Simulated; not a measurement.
# Sm4As4Te4, PBE: a self-consistent calculation at fixed positions

Program: an electronic-structure code (development build), plane waves with its own PAW datasets. The cell is disordered. It was generated, and needn't be a real material.

## Input

Lengths are in Å, energies in eV and positions fractional. Keys for the starting density, mixing and convergence are left out.

```yaml
crystal:
  lattice:
    - [6.758666, -0.709604, 0.479261]
    - [-0.052788, 7.504485, 0.047771]
    - [0.110792, 0.720249, 6.30241]
  atoms:
    - { symbol: Sm, position: [0.550772, 0.564214, 0.254118] }
    - { symbol: Sm, position: [0.992619, 0.909092, 0.389077] }
    - { symbol: Sm, position: [0.609467, 0.033195, 0.078307] }
    - { symbol: Sm, position: [0.205252, 0.281615, 0.015623] }
    - { symbol: As, position: [0.235361, 0.63045, 0.594436] }
    - { symbol: As, position: [0.55137, 0.865297, 0.543705] }
    - { symbol: As, position: [0.269078, 0.871883, 0.847587] }
    - { symbol: As, position: [0.851642, 0.325797, 0.761833] }
    - { symbol: Te, position: [0.975033, 0.467772, 0.36213] }
    - { symbol: Te, position: [0.521046, 0.21118, 0.588489] }
    - { symbol: Te, position: [0.564841, 0.539317, 0.758304] }
    - { symbol: Te, position: [0.878277, 0.766407, 0.878989] }
kpoints:
  mp_grid: { grid: [3, 3, 3], shift: [0.0, 0.5, 0.5] }
magnetization:
  spin_polarized: false
scf:
  occupations: { method: fermi_dirac, width: 0.0243 }
  lower_state_search: "off"
hamiltonian:
  pseudopotentials: { kind: paw }
  xc: pbe
basis:
  ecutwfc: 420
```

## Result

- Free energy: -80304.6995 eV per cell, -6692.0583 eV per atom (its zero depends on the PAW datasets)
- Energy extrapolated to zero smearing: -80304.6034 eV per cell
- Valence electrons: 188
- k-points at the start of the run: 14
- Spin: not polarised

Electrons near each atom are the smooth valence density's integral over a sphere (radii in Å: Sm 1.40, As 1.40, Te 1.40). The spheres may overlap, only waves up to 11 Å⁻¹ are summed, and the values aren't ionic charges.

| Atom | Electrons |
|---|---|
| Sm 1 | 13.79 |
| Sm 2 | 13.70 |
| Sm 3 | 13.74 |
| Sm 4 | 13.72 |
| As 5 | 14.22 |
| As 6 | 14.24 |
| As 7 | 14.06 |
| As 8 | 14.13 |
| Te 9 | 14.19 |
| Te 10 | 14.22 |
| Te 11 | 14.36 |
| Te 12 | 14.22 |

Long-wave Fourier components of the smooth valence density, as its integral over the cell times exp(-iG·r), in electrons:

| h k l | d, Å | Re | Im |
|---|---|---|---|
| 0 1 0 | 7.396 | -10.3 | 15.7 |
| 1 0 0 | 6.744 | -14.1 | 8.09 |
| 0 0 1 | 6.273 | -10.7 | 26.0 |
| 1 -1 0 | 5.313 | -9.89 | -1.66 |
| 0 1 1 | 5.122 | 5.68 | -12.6 |
| 1 0 1 | 4.814 | 7.35 | -11.1 |
| 1 1 0 | 4.708 | -0.80 | -0.10 |
| 0 1 -1 | 4.506 | 14.2 | -7.81 |
| 1 0 -1 | 4.400 | 2.68 | 8.22 |
| 1 -1 -1 | 4.099 | 7.22 | 11.8 |
| 1 1 1 | 4.058 | -5.58 | 8.55 |
| 1 -1 1 | 4.011 | 27.8 | -18.4 |
| 0 2 0 | 3.698 | 1.44 | 18.6 |
| 1 1 -1 | 3.528 | -17.7 | -20.5 |

This state isn't known to be the ground state.
